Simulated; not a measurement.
# TaCuN2, a composed functional: a self-consistent calculation at fixed positions

Program: an electronic-structure code (development build), plane waves with its own PAW datasets. The cell is strained, with displaced atoms. It was generated, and needn't be a real material.

## Input

Lengths are in Å, energies in eV and positions fractional. Keys for the starting density, mixing and convergence are left out.

```yaml
crystal:
  lattice:
    - [3.254369, 0.050313, 0.100564]
    - [-1.583613, 2.706106, -0.023837]
    - [0.15735, -1.764238, 5.961121]
  atoms:
    - { symbol: Ta, position: [0.485871, 0.986542, 0.500052] }
    - { symbol: Cu, position: [0.997889, 0.996252, 0.001639] }
    - { symbol: "N", position: [0.134591, 0.245098, 0.374017] }
    - { symbol: "N", position: [0.872157, 0.760598, 0.638498] }
kpoints:
  mp_grid: { grid: [6, 7, 3], shift: [0.5, 0.5, 0.0] }
magnetization:
  spin_polarized: false
scf:
  occupations: { method: cold, width: 0.0129 }
  lower_state_search: "off"
hamiltonian:
  pseudopotentials: { kind: paw }
  xc: { exchange: { rpbe: 0.55, b88: 0.45 }, correlation: pbe }
basis:
  ecutwfc: 420
```

## Result

- Free energy: -17358.0040 eV per cell, -4339.5010 eV per atom (its zero depends on the PAW datasets)
- Energy extrapolated to zero smearing: -17358.0040 eV per cell
- Valence electrons: 42
- k-points at the start of the run: 63
- Spin: not polarised

Electrons near each atom are the smooth valence density's integral over a sphere (radii in Å: Ta 1.40, Cu 1.40, N 1.02). The spheres may overlap, only waves up to 11 Å⁻¹ are summed, and the values aren't ionic charges.

| Atom | Electrons |
|---|---|
| Ta 1 | 12.05 |
| Cu 2 | 18.15 |
| N 3 | 5.19 |
| N 4 | 5.13 |

Long-wave Fourier components of the smooth valence density, as its integral over the cell times exp(-iG·r), in electrons:

| h k l | d, Å | Re | Im |
|---|---|---|---|
| 0 0 1 | 5.969 | 0.79 | 0.08 |
| 0 0 2 | 2.985 | 20.4 | -0.24 |
| 1 0 0 | 2.823 | 12.7 | -0.46 |
| 1 -1 0 | 2.705 | 13.0 | -0.18 |
| 0 1 -1 | 2.692 | 12.6 | 0.08 |
| 1 -1 1 | 2.666 | 19.0 | -0.26 |
| 1 0 -1 | 2.651 | 19.7 | 0.84 |
| 0 1 0 | 2.624 | 19.3 | 0.77 |
| 1 0 1 | 2.463 | 12.4 | 0.84 |
| 0 1 -2 | 2.313 | 11.9 | 0.64 |
| 1 -1 -1 | 2.302 | 11.9 | -0.16 |
| 1 -1 2 | 2.231 | 4.49 | -0.10 |
| 0 1 1 | 2.190 | 4.30 | 0.04 |
| 1 0 -2 | 2.156 | 4.18 | -0.18 |

This state isn't known to be the ground state.
